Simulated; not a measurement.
# FeSb, a composed functional: a self-consistent calculation at fixed positions

Program: an electronic-structure code (development build), plane waves with its own PAW datasets. The cell is a known structure type with other elements put in, then strained and with its atoms displaced. It was generated, and needn't be a real material.

## Input

Lengths are in Å, energies in eV and positions fractional. Keys for the starting density, mixing and convergence are left out.

```yaml
crystal:
  lattice:
    - [-0.033039, 3.057105, 2.901609]
    - [2.831288, 0.021206, 2.847364]
    - [2.83563, 3.007203, 0.016864]
  atoms:
    - { symbol: Fe, position: [0.006062, 0.993821, 0.987548] }
    - { symbol: Sb, position: [0.491202, 0.502363, 0.508377] }
kpoints:
  mp_grid: { grid: [5, 5, 5], shift: [0.5, 0.0, 0.5] }
magnetization:
  spin_polarized: false
scf:
  occupations: { method: fermi_dirac }
  lower_state_search: "off"
hamiltonian:
  pseudopotentials: { kind: paw }
  xc: { exchange: rpw86, correlation: pbe }
basis:
  ecutwfc: 420
```

## Result

- Free energy: -11038.7181 eV per cell, -5519.3591 eV per atom (its zero depends on the PAW datasets)
- Energy extrapolated to zero smearing: -11038.6018 eV per cell
- Valence electrons: 31
- k-points at the start of the run: 63
- Spin: not polarised

Electrons near each atom are the smooth valence density's integral over a sphere (radii in Å: Fe 1.40, Sb 1.40). The spheres may overlap, only waves up to 11 Å⁻¹ are summed, and the values aren't ionic charges.

| Atom | Electrons |
|---|---|
| Fe 1 | 15.19 |
| Sb 2 | 12.98 |

Long-wave Fourier components of the smooth valence density, as its integral over the cell times exp(-iG·r), in electrons:

| h k l | d, Å | Re | Im |
|---|---|---|---|
| 1 0 0 | 3.412 | 2.46 | -1.02 |
| 1 1 1 | 3.360 | 2.43 | 1.09 |
| 0 0 1 | 3.337 | 2.46 | 1.47 |
| 0 1 0 | 3.329 | 2.48 | 0.62 |
| 1 0 1 | 3.021 | 20.3 | 0.49 |
| 1 1 0 | 2.865 | 19.6 | 0.35 |
| 0 1 1 | 2.850 | 19.4 | 0.74 |
| 2 1 1 | 2.104 | 15.1 | 0.63 |
| 1 -1 0 | 2.083 | 14.9 | -0.25 |
| 1 1 2 | 2.063 | 14.7 | 0.98 |
| 0 1 -1 | 2.054 | 14.7 | -0.12 |
| 1 0 -1 | 2.034 | 14.4 | -0.36 |
| 1 2 1 | 2.008 | 14.3 | 0.84 |
| 2 0 1 | 1.822 | 2.47 | -0.31 |

This state isn't known to be the ground state.
